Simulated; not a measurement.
# F6SnCu, r2SCAN +U: a self-consistent calculation at fixed positions

Program: an electronic-structure code (development build), plane waves with its own PAW datasets. The cell matches entry 8103869 of the Crystallography Open Database, at 0.981 times its volume per atom.

## Input

Lengths are in Å, energies in eV and positions fractional. Keys for the starting density, mixing and convergence are left out.

```yaml
crystal:
  lattice:
    - [5.46716737, 0.0, 0.0]
    - [-2.24952627, 4.54558754, 0.0]
    - [-0.22989325, -3.04926466, 4.24132174]
  atoms:
    - { symbol: F, position: [0.748, 0.118, 0.871] }
    - { symbol: F, position: [0.252, 0.882, 0.129] }
    - { symbol: F, position: [0.737, 0.876, 0.266] }
    - { symbol: F, position: [0.263, 0.124, 0.734] }
    - { symbol: Sn, position: [0.5, 0.0, 0.5] }
    - { symbol: Cu, position: [0.0, 0.0, 0.0] }
    - { symbol: F, position: [0.25, 0.497, 0.364] }
    - { symbol: F, position: [0.75, 0.503, 0.636] }
kpoints:
  mp_grid: { grid: [4, 5, 4], shift: [0.5, 0.0, 0.5] }
magnetization:
  spin_polarized: true
scf:
  occupations: { method: fermi_dirac }
hamiltonian:
  pseudopotentials: { kind: paw }
  xc: r2scan
  hubbard:
    projectors: all-electron-ortho-atomic
    sites: [{ species: Cu, l: d, u_eff: 4.91 }]
basis:
  ecutwfc: 500
```

## Result

- Free energy: -17529.4546 eV per cell, -2191.1818 eV per atom (its zero depends on the PAW datasets)
- Energy extrapolated to zero smearing: -17529.4546 eV per cell
- Valence electrons: 75
- k-points at the start of the run: 40
- Spin: collinear
- Total spin moment of the cell: about 1.0 μB

Electrons near each atom are the smooth valence density's integral over a sphere (radii in Å: F 0.96, Sn 1.40, Cu 1.40). The spheres may overlap, only waves up to 11 Å⁻¹ are summed, and the values aren't ionic charges. The spin moments are the program's own, from other spheres that don't overlap.

| Atom | Electrons | Spin moment, μB |
|---|---|---|
| F 1 | 6.79 | 0.03 |
| F 2 | 6.79 | 0.03 |
| F 3 | 6.79 | 0.00 |
| F 4 | 6.79 | 0.00 |
| Sn 5 | 13.06 | 0.00 |
| Cu 6 | 18.72 | 0.86 |
| F 7 | 6.79 | 0.03 |
| F 8 | 6.79 | 0.03 |

Eigenvalues of the Hubbard occupation matrices (spin up; spin down):

- Cu 6 3d: 0.99 0.99 0.99 0.99 1.00; 0.15 0.99 0.99 1.00 1.00

Long-wave Fourier components of the smooth valence density, as its integral over the cell times exp(-iG·r), in electrons:

| h k l | d, Å | Re | Im |
|---|---|---|---|
| 1 0 0 | 4.599 | 4.85 | 0.00 |
| 0 1 -1 | 4.287 | 5.06 | 0.00 |
| 0 0 1 | 4.241 | 5.27 | 0.00 |
| 1 -1 0 | 4.184 | 5.89 | 0.00 |
| 1 0 -1 | 3.849 | 30.8 | 0.00 |
| 0 1 0 | 3.691 | 30.0 | 0.00 |
| 1 -1 1 | 3.688 | 29.9 | 0.00 |
| 1 1 -1 | 2.775 | 18.0 | 0.00 |
| 2 -1 0 | 2.717 | 15.4 | 0.00 |
| 1 0 1 | 2.690 | 15.9 | 0.00 |
| 0 1 -2 | 2.612 | 8.96 | 0.00 |
| 1 -1 -1 | 2.565 | 5.00 | 0.00 |
| 1 -2 1 | 2.535 | 5.62 | 0.00 |
| 2 0 -1 | 2.398 | 8.22 | 0.00 |

This state isn't known to be the ground state.
